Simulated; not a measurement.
# HfPd3IrMn3N, PBE: a self-consistent calculation at fixed positions

Program: an electronic-structure code (development build), plane waves with its own PAW datasets. The cell is a stack of two films. It was generated, and needn't be a real material.

## Input

Lengths are in Å, energies in eV and positions fractional. Keys for the starting density, mixing and convergence are left out.

```yaml
crystal:
  lattice:
    - [3.903188, 0.00961, -0.022826]
    - [0.00961, 3.902069, 0.001808]
    - [-0.047974, 0.0038, 8.221299]
  atoms:
    - { symbol: Hf, position: [0.422685, 0.482903, 0.126077] }
    - { symbol: Pd, position: [0.890136, 0.035429, 0.113051] }
    - { symbol: Pd, position: [0.389207, 0.99595, 0.350418] }
    - { symbol: Pd, position: [0.885604, 0.50114, 0.355179] }
    - { symbol: Ir, position: [0.214401, 0.918435, 0.87082] }
    - { symbol: Mn, position: [0.674382, 0.446005, 0.862001] }
    - { symbol: Mn, position: [0.217345, 0.403835, 0.648515] }
    - { symbol: Mn, position: [0.712806, 0.909814, 0.634186] }
    - { symbol: "N", position: [0.695666, 0.381108, 0.61953] }
kpoints:
  mp_grid: { grid: [5, 5, 3], shift: [0.0, 0.0, 0.5] }
magnetization:
  spin_polarized: false
scf:
  occupations: { method: fermi_dirac }
  lower_state_search: "off"
hamiltonian:
  pseudopotentials: { kind: paw }
  xc: pbe
basis:
  ecutwfc: 420
```

## Result

- Free energy: -60655.9725 eV per cell, -6739.5525 eV per atom (its zero depends on the PAW datasets)
- Energy extrapolated to zero smearing: -60655.8015 eV per cell
- Valence electrons: 147
- k-points at the start of the run: 38
- Spin: not polarised

Electrons near each atom are the smooth valence density's integral over a sphere (radii in Å: Hf 1.40, Pd 1.40, Ir 1.40, Mn 1.40, N 1.02). The spheres may overlap, only waves up to 11 Å⁻¹ are summed, and the values aren't ionic charges.

| Atom | Electrons |
|---|---|
| Hf 1 | 24.33 |
| Pd 2 | 17.69 |
| Pd 3 | 17.43 |
| Pd 4 | 17.45 |
| Ir 5 | 16.02 |
| Mn 6 | 14.94 |
| Mn 7 | 14.97 |
| Mn 8 | 14.98 |
| N 9 | 5.02 |

Long-wave Fourier components of the smooth valence density, as its integral over the cell times exp(-iG·r), in electrons:

| h k l | d, Å | Re | Im |
|---|---|---|---|
| 0 0 1 | 8.221 | 8.30 | -7.93 |
| 0 0 2 | 4.110 | -13.3 | -10.3 |
| 1 0 0 | 3.903 | -11.8 | 1.84 |
| 0 1 0 | 3.902 | -9.72 | -5.72 |
| 1 0 -1 | 3.542 | -2.58 | -7.43 |
| 0 1 1 | 3.526 | -4.28 | 0.99 |
| 0 1 -1 | 3.524 | -0.56 | -2.76 |
| 1 0 1 | 3.510 | -6.98 | -1.94 |
| 1 0 -2 | 2.847 | -0.25 | -2.75 |
| 0 1 2 | 2.831 | -4.54 | 7.03 |
| 0 1 -2 | 2.829 | 11.7 | -5.53 |
| 1 0 2 | 2.814 | 4.58 | 7.70 |
| 1 1 0 | 2.766 | 8.84 | -1.43 |
| 1 -1 0 | 2.753 | 9.85 | -2.21 |

This state isn't known to be the ground state.
